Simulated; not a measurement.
# Ag4Cd4, r2SCAN: a self-consistent calculation at fixed positions

Program: an electronic-structure code (development build), plane waves with its own PAW datasets. The cell is a known structure type with other elements put in, at an estimated volume, with no exact symmetry. It was generated, and needn't be a real material.

## Input

Lengths are in Å, energies in eV and positions fractional. Keys for the starting density, mixing and convergence are left out.

```yaml
crystal:
  lattice:
    - [3.2164537, 0.05968264, -3.36664248]
    - [0.07729998, 6.73259673, -0.04206429]
    - [3.41144044, 0.01761835, 3.56162923]
  atoms:
    - { symbol: Ag, position: [0.000814, 0.007347, 0.002444] }
    - { symbol: Ag, position: [0.993825, 0.496956, 0.017291] }
    - { symbol: Ag, position: [0.490195, 0.003891, 0.507115] }
    - { symbol: Ag, position: [0.496378, 0.482163, 0.510021] }
    - { symbol: Cd, position: [0.000474, 0.258734, 0.50101] }
    - { symbol: Cd, position: [0.996463, 0.750519, 0.51772] }
    - { symbol: Cd, position: [0.485812, 0.247993, 0.993049] }
    - { symbol: Cd, position: [0.486072, 0.763995, 0.988308] }
kpoints:
  mp_grid: { grid: [4, 3, 4], shift: [0.0, 0.0, 0.0] }
magnetization:
  spin_polarized: false
scf:
  occupations: { method: fermi_dirac, width: 0.0136 }
  lower_state_search: "off"
hamiltonian:
  pseudopotentials: { kind: paw }
  xc: r2scan
basis:
  ecutwfc: 500
```

## Result

- Free energy: -63488.7372 eV per cell, -7936.0922 eV per atom (its zero depends on the PAW datasets)
- Energy extrapolated to zero smearing: -63488.7357 eV per cell
- Valence electrons: 156
- k-points at the start of the run: 26
- Spin: not polarised

Electrons near each atom are the smooth valence density's integral over a sphere (radii in Å: Ag 1.40, Cd 1.40). The spheres may overlap, only waves up to 11 Å⁻¹ are summed, and the values aren't ionic charges.

| Atom | Electrons |
|---|---|
| Ag 1 | 18.08 |
| Ag 2 | 18.06 |
| Ag 3 | 18.08 |
| Ag 4 | 18.08 |
| Cd 5 | 18.78 |
| Cd 6 | 18.72 |
| Cd 7 | 18.77 |
| Cd 8 | 18.73 |

Long-wave Fourier components of the smooth valence density, as its integral over the cell times exp(-iG·r), in electrons:

| h k l | d, Å | Re | Im |
|---|---|---|---|
| 0 1 0 | 6.731 | 0.98 | -3.54 |
| 0 0 1 | 4.927 | -0.01 | 3.72 |
| 1 0 0 | 4.651 | 0.15 | -3.43 |
| 0 1 1 | 3.991 | 0.32 | 2.28 |
| 0 1 -1 | 3.960 | 4.38 | -0.19 |
| 1 1 0 | 3.873 | -2.89 | -0.23 |
| 1 -1 0 | 3.781 | -1.93 | -2.45 |
| 1 0 -1 | 3.459 | -3.33 | 1.97 |
| 0 2 0 | 3.365 | -3.32 | 5.49 |
| 1 0 1 | 3.309 | -2.89 | -4.33 |
| 1 1 -1 | 3.094 | 1.06 | -3.99 |
| 1 -1 -1 | 3.060 | -2.03 | 0.92 |
| 1 1 1 | 2.998 | -1.33 | -1.28 |
| 1 -1 1 | 2.942 | 0.24 | 3.49 |

This state isn't known to be the ground state.
